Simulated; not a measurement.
# Bi4, r2SCAN: a self-consistent calculation at fixed positions

Program: an electronic-structure code (development build), plane waves with its own PAW datasets. The cell is a known structure type with other elements put in, at an estimated volume. It was generated, and needn't be a real material.

## Input

Lengths are in Å, energies in eV and positions fractional. Keys for the starting density, mixing and convergence are left out.

```yaml
crystal:
  lattice:
    - [3.674074, 0.0, 0.0]
    - [-1.837037, 3.181843, 0.0]
    - [0.0, 0.0, 11.907391]
  atoms:
    - { symbol: Bi, position: [0.3333, 0.6667, 0.25] }
    - { symbol: Bi, position: [0.6666, 0.3333, 0.75] }
    - { symbol: Bi, position: [0.0, 0.0, 0.0] }
    - { symbol: Bi, position: [0.0, 0.0, 0.5] }
kpoints:
  mp_grid: { grid: [6, 6, 2], shift: [0.0, 0.0, 0.0] }
magnetization:
  spin_polarized: false
scf:
  occupations: { method: fermi_dirac }
  lower_state_search: "off"
hamiltonian:
  pseudopotentials: { kind: paw }
  xc: r2scan
basis:
  ecutwfc: 500
```

## Result

- Free energy: -49643.0827 eV per cell, -12410.7707 eV per atom (its zero depends on the PAW datasets)
- Energy extrapolated to zero smearing: -49643.0564 eV per cell
- Valence electrons: 60
- k-points at the start of the run: 26
- Spin: not polarised

Electrons near each atom are the smooth valence density's integral over a sphere (radii in Å: Bi 1.40). The spheres may overlap, only waves up to 11 Å⁻¹ are summed, and the values aren't ionic charges.

| Atom | Electrons |
|---|---|
| Bi 1 | 12.67 |
| Bi 2 | 12.67 |
| Bi 3 | 12.67 |
| Bi 4 | 12.67 |

Long-wave Fourier components of the smooth valence density, as its integral over the cell times exp(-iG·r), in electrons:

| h k l | d, Å | Re | Im |
|---|---|---|---|
| 0 0 2 | 5.954 | -0.03 | 0.00 |
| 0 1 0 | 3.182 | 8.34 | 0.00 |
| 1 0 0 | 3.182 | 8.34 | 0.00 |
| 1 -1 0 | 3.182 | 8.34 | 0.00 |
| 0 1 1 | 3.074 | 13.9 | 0.00 |
| 0 1 -1 | 3.074 | -13.9 | 0.00 |
| 1 0 1 | 3.074 | -13.9 | 0.00 |
| 1 0 -1 | 3.074 | 13.9 | 0.00 |
| 1 -1 1 | 3.074 | 13.9 | 0.00 |
| 1 -1 -1 | 3.074 | -13.9 | 0.00 |
| 0 0 4 | 2.977 | 31.1 | 0.00 |
| 0 1 2 | 2.806 | 21.8 | 0.00 |
| 0 1 -2 | 2.806 | 21.8 | 0.00 |
| 1 0 2 | 2.806 | 21.8 | 0.00 |

This state isn't known to be the ground state.
